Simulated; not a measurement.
# ThAg2, r2SCAN: a self-consistent calculation at fixed positions

Program: an electronic-structure code (development build), plane waves with its own PAW datasets. The cell is disordered. It was generated, and needn't be a real material.

## Input

Lengths are in Å, energies in eV and positions fractional. Keys for the starting density, mixing and convergence are left out.

```yaml
crystal:
  lattice:
    - [3.871084, -0.582884, 0.397798]
    - [0.272707, 4.781338, -0.428736]
    - [-0.611004, 0.645236, 3.877606]
  atoms:
    - { symbol: Th, position: [0.754219, 0.135107, 0.664762] }
    - { symbol: Ag, position: [0.651004, 0.601516, 0.111199] }
    - { symbol: Ag, position: [0.195498, 0.672488, 0.555282] }
kpoints:
  mp_grid: { grid: [5, 4, 5], shift: [0.5, 0.0, 0.0] }
magnetization:
  spin_polarized: false
scf:
  occupations: { method: fermi_dirac }
  lower_state_search: "off"
hamiltonian:
  pseudopotentials: { kind: paw }
  xc: r2scan
basis:
  ecutwfc: 500
```

## Result

- Free energy: -28451.3581 eV per cell, -9483.7860 eV per atom (its zero depends on the PAW datasets)
- Energy extrapolated to zero smearing: -28451.3151 eV per cell
- Valence electrons: 50
- k-points at the start of the run: 51
- Spin: not polarised

Electrons near each atom are the smooth valence density's integral over a sphere (radii in Å: Th 1.40, Ag 1.40). The spheres may overlap, only waves up to 11 Å⁻¹ are summed, and the values aren't ionic charges.

| Atom | Electrons |
|---|---|
| Th 1 | 8.48 |
| Ag 2 | 18.24 |
| Ag 3 | 18.26 |

Long-wave Fourier components of the smooth valence density, as the integral over the cell of the density times exp(-iG·r), in electrons:

| h k l | d, Å | Re | Im |
|---|---|---|---|
| 0 1 0 | 4.776 | -15.5 | 18.2 |
| 0 0 1 | 3.960 | -5.58 | 0.55 |
| 1 0 0 | 3.905 | -3.49 | 3.87 |
| 1 -1 0 | 3.176 | -3.56 | 0.63 |
| 0 1 1 | 3.140 | -0.04 | 3.63 |
| 0 1 -1 | 2.964 | -6.78 | -9.84 |
| 1 1 0 | 2.890 | 10.7 | -1.00 |
| 1 0 -1 | 2.884 | -16.8 | 10.7 |
| 1 0 1 | 2.687 | -1.62 | 21.6 |
| 1 -1 -1 | 2.603 | 23.9 | 7.26 |
| 0 2 0 | 2.388 | -3.05 | -20.4 |
| 1 -1 1 | 2.369 | 13.9 | -15.5 |
| 1 1 -1 | 2.353 | 2.81 | -19.2 |
| 1 1 1 | 2.316 | -17.1 | -11.4 |

This state isn't known to be the ground state.
